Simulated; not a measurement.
# Ba3Tm4O9, PBE: a self-consistent calculation at fixed positions

Program: an electronic-structure code (development build), plane waves with its own PAW datasets. The cell is a known structure type with other elements put in, then strained and with its atoms displaced. It was generated, and needn't be a real material.

## Input

Lengths are in Å, energies in eV and positions fractional. Keys for the starting density, mixing and convergence are left out.

```yaml
crystal:
  lattice:
    - [5.923142, -0.004385, 0.010089]
    - [-2.965369, 5.312631, -0.027065]
    - [0.016395, -3.575229, 8.236778]
  atoms:
    - { symbol: Ba, position: [0.036198, 0.041433, 0.008875] }
    - { symbol: Ba, position: [0.216091, 0.357211, 0.485288] }
    - { symbol: Ba, position: [0.580553, 0.154919, 0.721455] }
    - { symbol: Tm, position: [0.427244, 0.839481, 0.261771] }
    - { symbol: Tm, position: [0.883038, 0.746078, 0.602465] }
    - { symbol: Tm, position: [0.741776, 0.476965, 0.21788] }
    - { symbol: Tm, position: [0.28922, 0.55436, 0.868243] }
    - { symbol: O, position: [0.116406, 0.135342, 0.777131] }
    - { symbol: O, position: [0.638894, 0.778454, 0.778377] }
    - { symbol: O, position: [0.977277, 0.614054, 0.78019] }
    - { symbol: O, position: [0.150306, 0.735045, 0.441059] }
    - { symbol: O, position: [0.640712, 0.807931, 0.424681] }
    - { symbol: O, position: [0.575833, 0.250716, 0.420141] }
    - { symbol: O, position: [0.014354, 0.440882, 0.059075] }
    - { symbol: O, position: [0.593186, 0.641259, 0.059869] }
    - { symbol: O, position: [0.396024, 0.038639, 0.055953] }
kpoints:
  mp_grid: { grid: [4, 4, 3], shift: [0.0, 0.5, 0.0] }
magnetization:
  spin_polarized: false
scf:
  occupations: { method: fermi_dirac }
  lower_state_search: "off"
hamiltonian:
  pseudopotentials: { kind: paw }
  xc: pbe
basis:
  ecutwfc: 420
```

## Result

- Free energy: -74619.6344 eV per cell, -4663.7272 eV per atom (its zero depends on the PAW datasets)
- Energy extrapolated to zero smearing: -74618.7858 eV per cell
- Valence electrons: 176
- k-points at the start of the run: 24
- Spin: not polarised

Electrons near each atom are the smooth valence density's integral over a sphere (radii in Å: Ba 1.40, Tm 1.40, O 0.95). The spheres may overlap, only waves up to 11 Å⁻¹ are summed, and the values aren't ionic charges.

| Atom | Electrons |
|---|---|
| Ba 1 | 7.72 |
| Ba 2 | 7.43 |
| Ba 3 | 7.44 |
| Tm 4 | 21.15 |
| Tm 5 | 21.29 |
| Tm 6 | 20.89 |
| Tm 7 | 21.19 |
| O 8 | 5.80 |
| O 9 | 5.68 |
| O 10 | 5.67 |
| O 11 | 5.66 |
| O 12 | 5.66 |
| O 13 | 5.67 |
| O 14 | 5.65 |
| O 15 | 5.62 |
| O 16 | 5.65 |

Long-wave Fourier components of the smooth valence density, as the integral over the cell of the density times exp(-iG·r), in electrons:

| h k l | d, Å | Re | Im |
|---|---|---|---|
| 0 0 1 | 8.222 | 2.54 | -3.23 |
| 0 1 -1 | 5.200 | -10.4 | -11.3 |
| 1 0 0 | 5.059 | -9.45 | 3.34 |
| 1 -1 0 | 5.059 | -5.05 | -4.80 |
| 0 1 0 | 4.863 | -23.0 | 38.7 |
| 1 -1 1 | 4.785 | -17.5 | 44.6 |
| 1 0 -1 | 4.770 | -18.1 | -44.1 |
| 0 0 2 | 4.111 | -18.5 | 1.91 |
| 0 1 -2 | 4.041 | 2.68 | -2.48 |
| 1 0 1 | 3.959 | 6.71 | 10.3 |
| 1 -1 -1 | 3.951 | 7.49 | -7.40 |
| 0 1 1 | 3.599 | -13.3 | -12.4 |
| 1 -1 2 | 3.584 | -16.4 | -7.33 |
| 1 0 -2 | 3.571 | -14.1 | 5.36 |

This state isn't known to be the ground state. Spin polarisation was switched off, and a magnetic state may lie much lower.
